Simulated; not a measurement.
# Co2C2O6, PBE +U: a self-consistent calculation at fixed positions

Program: an electronic-structure code (development build), plane waves with its own PAW datasets. The cell is strained, with displaced atoms. It was generated, and needn't be a real material.

## Input

Lengths are in Å, energies in eV and positions fractional. Keys for the starting density, mixing and convergence are left out.

```yaml
crystal:
  lattice:
    - [4.716595, 0.093189, -0.003886]
    - [-2.277593, 4.081161, -0.157236]
    - [-0.057961, -2.948486, 5.195614]
  atoms:
    - { symbol: Co, position: [0.990849, 0.024828, 0.030578], spin: 3.0 }
    - { symbol: Co, position: [0.488351, 0.98235, 0.503716], spin: -3.0 }
    - { symbol: C, position: [0.230928, 0.474489, 0.730277] }
    - { symbol: C, position: [0.732166, 0.509884, 0.269132] }
    - { symbol: O, position: [0.966107, 0.226629, 0.754511] }
    - { symbol: O, position: [0.528484, 0.525252, 0.764283] }
    - { symbol: O, position: [0.226986, 0.782994, 0.758806] }
    - { symbol: O, position: [0.019401, 0.780592, 0.251931] }
    - { symbol: O, position: [0.453414, 0.473644, 0.234095] }
    - { symbol: O, position: [0.744756, 0.253785, 0.263332] }
kpoints:
  mp_grid: { grid: [5, 5, 4], shift: [0.0, 0.0, 0.5] }
magnetization:
  spin_polarized: true
scf:
  occupations: { method: fermi_dirac }
hamiltonian:
  pseudopotentials: { kind: paw }
  xc: pbe
  hubbard:
    projectors: all-electron-ortho-atomic
    sites: [{ species: Co, l: d, u: 3.84, j: 0.54 }]
basis:
  ecutwfc: 420
```

## Result

- Free energy: -14152.8446 eV per cell, -1415.2845 eV per atom (its zero depends on the PAW datasets)
- Energy extrapolated to zero smearing: -14152.8446 eV per cell
- Valence electrons: 78
- k-points at the start of the run: 50
- Spin: collinear
- Total spin moment of the cell: about 0.0 μB

Electrons near each atom are the smooth valence density's integral over a sphere (radii in Å: Co 1.39, C 1.06, O 0.95). The spheres may overlap, only waves up to 11 Å⁻¹ are summed, and the values aren't ionic charges. The spin moments are the program's own, from other spheres that don't overlap.

| Atom | Electrons | Spin moment, μB |
|---|---|---|
| Co 1 | 16.30 | 2.54 |
| Co 2 | 16.08 | -2.60 |
| C 3 | 5.45 | 0.00 |
| C 4 | 6.08 | 0.00 |
| O 5 | 5.91 | 0.00 |
| O 6 | 5.93 | -0.01 |
| O 7 | 5.83 | 0.00 |
| O 8 | 5.83 | 0.01 |
| O 9 | 6.07 | 0.00 |
| O 10 | 6.09 | 0.01 |

Long-wave Fourier components of the smooth valence density, as the integral over the cell of the density times exp(-iG·r), in electrons:

| h k l | d, Å | Re | Im |
|---|---|---|---|
| 0 0 1 | 5.078 | -0.02 | -2.44 |
| 0 1 -1 | 4.053 | 0.96 | -1.81 |
| 1 0 0 | 3.976 | 0.79 | -0.29 |
| 1 -1 0 | 3.854 | 0.48 | 1.92 |
| 1 0 -1 | 3.713 | 15.1 | 2.74 |
| 1 -1 1 | 3.615 | 15.5 | -1.03 |
| 0 1 0 | 3.510 | 14.7 | -0.95 |
| 0 1 -2 | 2.909 | 33.8 | 4.77 |
| 1 0 1 | 2.757 | 31.5 | -0.63 |
| 1 -1 -1 | 2.715 | 33.4 | 5.15 |
| 0 0 2 | 2.539 | -4.77 | -3.50 |
| 1 0 -2 | 2.505 | -0.32 | 3.18 |
| 1 -1 2 | 2.475 | 0.30 | -0.93 |
| 1 1 -1 | 2.413 | 14.9 | 3.40 |

This state isn't known to be the ground state.
